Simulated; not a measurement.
# LuS2Rb, r2SCAN: a self-consistent calculation at fixed positions

Program: an electronic-structure code (development build), plane waves with its own PAW datasets. The cell matches entry 4030790 of the Crystallography Open Database, at 0.985 times its volume per atom.

## Input

Lengths are in Å, energies in eV and positions fractional. Keys for the starting density, mixing and convergence are left out.

```yaml
crystal:
  lattice:
    - [1.985564, 3.43909, 0.0]
    - [-1.985564, 3.43909, 0.0]
    - [0.0, -2.292727, 7.574764]
  atoms:
    - { symbol: Lu, position: [0.5, 0.5, 0.5], spin: 0.25 }
    - { symbol: S, position: [0.2303, 0.2303, 0.6909], spin: 0.25 }
    - { symbol: S, position: [0.7697, 0.7697, 0.3091], spin: 0.25 }
    - { symbol: Rb, position: [0.0, 0.0, 0.0], spin: 0.25 }
kpoints:
  mp_grid: { grid: [5, 5, 3], shift: [0.0, 0.0, 0.0] }
magnetization:
  spin_polarized: true
scf:
  occupations: { method: fermi_dirac, width: 0.0966 }
hamiltonian:
  pseudopotentials: { kind: paw }
  xc: r2scan
basis:
  ecutwfc: 500
total_charge: -1.0
```

## Result

- Free energy: -19831.5455 eV per cell, -4957.8864 eV per atom (its zero depends on the PAW datasets)
- Energy extrapolated to zero smearing: -19831.5210 eV per cell
- Valence electrons: 47
- k-points at the start of the run: 24
- Spin: collinear, with every site's spin moment under 0.01 μB

Electrons near each atom are the smooth valence density's integral over a sphere (radii in Å: Lu 1.40, S 1.32, Rb 1.40). The spheres may overlap, only waves up to 11 Å⁻¹ are summed, and the values aren't ionic charges.

| Atom | Electrons |
|---|---|
| Lu 1 | 22.99 |
| S 2 | 5.51 |
| S 3 | 5.51 |
| Rb 4 | 7.56 |

Long-wave Fourier components of the smooth valence density, as its integral over the cell times exp(-iG·r), in electrons:

| h k l | d, Å | Re | Im |
|---|---|---|---|
| 0 0 1 | 7.575 | -19.4 | 0.00 |
| 0 0 2 | 3.787 | 19.0 | 0.00 |
| 0 1 0 | 3.400 | -12.8 | 0.00 |
| 1 0 0 | 3.400 | -12.8 | 0.00 |
| 1 1 -1 | 3.400 | -12.8 | 0.00 |
| 0 1 -1 | 3.292 | 16.6 | 0.00 |
| 1 0 -1 | 3.292 | 16.6 | 0.00 |
| 1 1 0 | 3.292 | 16.6 | 0.00 |
| 0 1 1 | 2.942 | 25.7 | 0.00 |
| 1 0 1 | 2.942 | 25.7 | 0.00 |
| 1 1 -2 | 2.942 | 25.7 | 0.00 |
| 1 1 1 | 2.742 | -10.0 | 0.00 |
| 0 1 -2 | 2.742 | -10.0 | 0.00 |
| 1 0 -2 | 2.742 | -10.0 | 0.00 |

This state isn't known to be the ground state.
